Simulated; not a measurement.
# ZrCl, r2SCAN: a self-consistent calculation at fixed positions

Program: an electronic-structure code (development build), plane waves with its own PAW datasets. The cell is a known structure type with other elements put in, then strained and with its atoms displaced. It was generated, and needn't be a real material.

## Input

Lengths are in Å, energies in eV and positions fractional. Keys for the starting density, mixing and convergence are left out.

```yaml
crystal:
  lattice:
    - [-0.011426, 2.777066, 2.787722]
    - [2.767519, 0.003544, 2.772751]
    - [2.769039, 2.763615, 0.002024]
  atoms:
    - { symbol: Zr, position: [0.020853, 0.992968, 0.054978] }
    - { symbol: Cl, position: [0.525536, 0.531949, 0.481786] }
kpoints:
  mp_grid: { grid: [6, 6, 6], shift: [0.0, 0.0, 0.5] }
magnetization:
  spin_polarized: false
scf:
  occupations: { method: fermi_dirac }
  lower_state_search: "off"
hamiltonian:
  pseudopotentials: { kind: paw }
  xc: r2scan
basis:
  ecutwfc: 500
```

## Result

- Free energy: -5279.1492 eV per cell, -2639.5746 eV per atom (its zero depends on the PAW datasets)
- Energy extrapolated to zero smearing: -5279.1068 eV per cell
- Valence electrons: 19
- k-points at the start of the run: 108
- Spin: not polarised

Electrons near each atom are the smooth valence density's integral over a sphere (radii in Å: Zr 1.40, Cl 1.28). The spheres may overlap, only waves up to 11 Å⁻¹ are summed, and the values aren't ionic charges.

| Atom | Electrons |
|---|---|
| Zr 1 | 9.97 |
| Cl 2 | 6.38 |

Long-wave Fourier components of the smooth valence density, as the integral over the cell of the density times exp(-iG·r), in electrons:

| h k l | d, Å | Re | Im |
|---|---|---|---|
| 1 0 0 | 3.218 | 2.61 | -0.23 |
| 1 1 1 | 3.201 | 2.12 | -1.77 |
| 0 0 1 | 3.198 | 2.20 | -2.65 |
| 0 1 0 | 3.195 | 2.66 | 1.07 |
| 1 1 0 | 2.779 | 8.18 | -1.53 |
| 0 1 1 | 2.774 | 8.13 | -1.86 |
| 1 0 1 | 2.768 | 7.74 | -2.60 |
| 1 0 -1 | 1.968 | 4.31 | 0.28 |
| 2 1 1 | 1.967 | 3.85 | -2.18 |
| 1 -1 0 | 1.963 | 4.37 | -0.48 |
| 1 2 1 | 1.959 | 4.03 | -1.73 |
| 1 1 2 | 1.956 | 3.47 | -2.30 |
| 0 1 -1 | 1.955 | 4.05 | 0.74 |
| 2 1 0 | 1.681 | 1.49 | -0.19 |

This state isn't known to be the ground state.
